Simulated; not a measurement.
# Tb2O10, PBE: a self-consistent calculation at fixed positions

Program: an electronic-structure code (development build), plane waves with its own PAW datasets. The cell is disordered. It was generated, and needn't be a real material.

## Input

Lengths are in Å, energies in eV and positions fractional. Keys for the starting density, mixing and convergence are left out.

```yaml
crystal:
  lattice:
    - [6.246651, 0.130473, 0.223716]
    - [-0.361376, 4.075253, 1.282482]
    - [-0.808456, 0.078923, 6.165586]
  atoms:
    - { symbol: Tb, position: [0.245856, 0.326302, 0.619937] }
    - { symbol: Tb, position: [0.024688, 0.60626, 0.036543] }
    - { symbol: O, position: [0.698527, 0.630137, 0.701701] }
    - { symbol: O, position: [0.574583, 0.440214, 0.137384] }
    - { symbol: O, position: [0.362702, 0.128315, 0.26654] }
    - { symbol: O, position: [0.583261, 0.028006, 0.51461] }
    - { symbol: O, position: [0.610963, 0.242115, 0.91439] }
    - { symbol: O, position: [0.454736, 0.841983, 0.963588] }
    - { symbol: O, position: [0.083247, 0.970621, 0.333693] }
    - { symbol: O, position: [0.477119, 0.725872, 0.280859] }
    - { symbol: O, position: [0.732256, 0.936721, 0.17641] }
    - { symbol: O, position: [0.886951, 0.959608, 0.545974] }
kpoints:
  mp_grid: { grid: [3, 5, 3], shift: [0.5, 0.5, 0.0] }
magnetization:
  spin_polarized: false
scf:
  occupations: { method: fermi_dirac }
  lower_state_search: "off"
hamiltonian:
  pseudopotentials: { kind: paw }
  xc: pbe
basis:
  ecutwfc: 420
```

## Result

- Free energy: -25519.7112 eV per cell, -2126.6426 eV per atom (its zero depends on the PAW datasets)
- Energy extrapolated to zero smearing: -25518.7752 eV per cell
- Valence electrons: 98
- k-points at the start of the run: 23
- Spin: not polarised

Electrons near each atom are the smooth valence density's integral over a sphere (radii in Å: Tb 1.40, O 0.95). The spheres may overlap, only waves up to 11 Å⁻¹ are summed, and the values aren't ionic charges.

| Atom | Electrons |
|---|---|
| Tb 1 | 16.68 |
| Tb 2 | 16.66 |
| O 3 | 5.30 |
| O 4 | 5.27 |
| O 5 | 5.32 |
| O 6 | 5.25 |
| O 7 | 5.30 |
| O 8 | 5.33 |
| O 9 | 5.39 |
| O 10 | 5.29 |
| O 11 | 5.28 |
| O 12 | 5.30 |

Long-wave Fourier components of the smooth valence density, as its integral over the cell times exp(-iG·r), in electrons:

| h k l | d, Å | Re | Im |
|---|---|---|---|
| 1 0 0 | 6.222 | -5.30 | -4.79 |
| 0 0 1 | 5.873 | 3.10 | -6.04 |
| 1 0 -1 | 4.456 | 0.88 | 6.91 |
| 1 0 1 | 4.107 | 3.82 | 9.11 |
| 0 1 0 | 4.061 | -0.32 | 1.91 |
| 0 1 1 | 3.981 | -4.62 | 4.36 |
| 1 -1 -1 | 3.482 | -20.7 | -18.2 |
| 1 -1 0 | 3.441 | 5.95 | -1.00 |
| 1 1 0 | 3.363 | -17.9 | 14.1 |
| 1 1 1 | 3.239 | -0.06 | -6.58 |
| 2 0 0 | 3.111 | 7.07 | -10.9 |
| 0 0 2 | 2.937 | 7.66 | -17.8 |
| 0 1 -1 | 2.934 | -21.4 | 20.6 |
| 2 0 -1 | 2.847 | 17.3 | 9.70 |

This state isn't known to be the ground state.
